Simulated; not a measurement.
# Sn2Br2S2, a composed functional: a self-consistent calculation at fixed positions

Program: an electronic-structure code (development build), plane waves with its own PAW datasets. The cell is a known structure type with other elements put in, at an estimated volume, with no exact symmetry. It was generated, and needn't be a real material.

## Input

Lengths are in Å, energies in eV and positions fractional. Keys for the starting density, mixing and convergence are left out.

```yaml
crystal:
  lattice:
    - [-0.0041231, 4.04774907, 0.07558547]
    - [4.04759731, -0.0041231, 0.01278983]
    - [1.99392629, 1.85745547, -8.67995822]
  atoms:
    - { symbol: Sn, position: [0.516195, 0.984427, 0.968359] }
    - { symbol: Sn, position: [0.987371, 0.445554, 0.020192] }
    - { symbol: Br, position: [0.154089, 0.148074, 0.701211] }
    - { symbol: Br, position: [0.84555, 0.861697, 0.294804] }
    - { symbol: S, position: [0.277806, 0.312431, 0.33992] }
    - { symbol: S, position: [0.668947, 0.75291, 0.631806] }
kpoints:
  mp_grid: { grid: [5, 5, 2], shift: [0.5, 0.0, 0.0] }
magnetization:
  spin_polarized: false
scf:
  occupations: { method: gaussian, width: 0.0869 }
  lower_state_search: "off"
hamiltonian:
  pseudopotentials: { kind: paw }
  xc: { exchange: { slater: 0.3, rpw86: 0.7 }, correlation: pbe }
basis:
  ecutwfc: 420
```

## Result

- Free energy: -19324.8897 eV per cell, -3220.8150 eV per atom (its zero depends on the PAW datasets)
- Energy extrapolated to zero smearing: -19324.8841 eV per cell
- Valence electrons: 54
- k-points at the start of the run: 26
- Spin: not polarised

Electrons near each atom are the smooth valence density's integral over a sphere (radii in Å: Sn 1.40, Br 1.40, S 1.32). The spheres may overlap, only waves up to 11 Å⁻¹ are summed, and the values aren't ionic charges.

| Atom | Electrons |
|---|---|
| Sn 1 | 12.22 |
| Sn 2 | 12.21 |
| Br 3 | 5.90 |
| Br 4 | 5.90 |
| S 5 | 4.96 |
| S 6 | 4.94 |

Long-wave Fourier components of the smooth valence density, as its integral over the cell times exp(-iG·r), in electrons:

| h k l | d, Å | Re | Im |
|---|---|---|---|
| 0 0 1 | 8.719 | 15.2 | 0.28 |
| 0 0 2 | 4.360 | 10.2 | 0.86 |
| 1 0 0 | 3.974 | 2.20 | 1.36 |
| 0 1 0 | 3.948 | 4.21 | -2.23 |
| 0 1 1 | 3.937 | -0.43 | 1.27 |
| 1 0 1 | 3.909 | 1.23 | -2.33 |
| 1 0 -1 | 3.381 | -0.37 | 4.94 |
| 0 1 -1 | 3.332 | -0.05 | -6.11 |
| 0 1 2 | 3.312 | -1.25 | 3.26 |
| 1 0 2 | 3.264 | -0.19 | -2.22 |
| 0 0 3 | 2.906 | 22.2 | 2.83 |
| 1 -1 0 | 2.865 | -5.53 | 5.43 |
| 1 1 1 | 2.858 | -5.46 | -3.59 |
| 1 1 0 | 2.741 | -19.2 | -2.80 |

This state isn't known to be the ground state.
